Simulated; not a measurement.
# Zn2Pd4Al2, r2SCAN: a self-consistent calculation at fixed positions

Program: an electronic-structure code (development build), plane waves with its own PAW datasets. The cell is a known structure type with other elements put in, at an estimated volume. It was generated, and needn't be a real material.

## Input

Lengths are in Å, energies in eV and positions fractional. Keys for the starting density, mixing and convergence are left out.

```yaml
crystal:
  lattice:
    - [0.0, 0.0, 5.368492]
    - [3.450688, -3.450688, 2.684246]
    - [3.450688, 3.450688, -2.684246]
  atoms:
    - { symbol: Zn, position: [0.25, 0.0, 0.0] }
    - { symbol: Zn, position: [0.75, 0.0, 0.0] }
    - { symbol: Pd, position: [0.6667, 0.5, 0.8334] }
    - { symbol: Pd, position: [0.1667, 0.1666, 0.5] }
    - { symbol: Pd, position: [0.3333, 0.5, 0.1666] }
    - { symbol: Pd, position: [0.8333, 0.8334, 0.5] }
    - { symbol: Al, position: [0.75, 0.5, 0.5] }
    - { symbol: Al, position: [0.25, 0.5, 0.5] }
kpoints:
  mp_grid: { grid: [4, 4, 4], shift: [0.0, 0.0, 0.0] }
magnetization:
  spin_polarized: false
scf:
  occupations: { method: fermi_dirac, width: 0.0309 }
  lower_state_search: "off"
hamiltonian:
  pseudopotentials: { kind: paw }
  xc: r2scan
basis:
  ecutwfc: 500
```

## Result

- Free energy: -35673.6423 eV per cell, -4459.2053 eV per atom (its zero depends on the PAW datasets)
- Energy extrapolated to zero smearing: -35673.6353 eV per cell
- Valence electrons: 102
- k-points at the start of the run: 13
- Spin: not polarised

Electrons near each atom are the smooth valence density's integral over a sphere (radii in Å: Zn 1.40, Pd 1.40, Al 1.40). The spheres may overlap, only waves up to 11 Å⁻¹ are summed, and the values aren't ionic charges.

| Atom | Electrons |
|---|---|
| Zn 1 | 11.14 |
| Zn 2 | 11.14 |
| Pd 3 | 17.57 |
| Pd 4 | 17.57 |
| Pd 5 | 17.57 |
| Pd 6 | 17.57 |
| Al 7 | 4.05 |
| Al 8 | 4.05 |

Long-wave Fourier components of the smooth valence density, as its integral over the cell times exp(-iG·r), in electrons:

| h k l | d, Å | Re | Im |
|---|---|---|---|
| 0 0 1 | 4.880 | 2.03 | 0.00 |
| 0 1 0 | 4.880 | 2.03 | 0.00 |
| 0 1 1 | 3.451 | -5.66 | 0.00 |
| 0 1 -1 | 3.451 | -5.66 | 0.00 |
| 2 1 -1 | 2.684 | 26.2 | 0.00 |
| 1 0 1 | 2.676 | -31.8 | 0.00 |
| 1 0 -2 | 2.676 | 31.8 | 0.00 |
| 1 1 1 | 2.676 | 31.8 | 0.00 |
| 1 1 -2 | 2.676 | -31.8 | 0.00 |
| 1 2 0 | 2.676 | -31.8 | 0.00 |
| 1 2 -1 | 2.676 | 31.8 | 0.00 |
| 1 -1 0 | 2.676 | 31.8 | 0.00 |
| 1 -1 -1 | 2.676 | -31.8 | 0.00 |
| 0 0 2 | 2.440 | 24.4 | 0.00 |

This state isn't known to be the ground state.
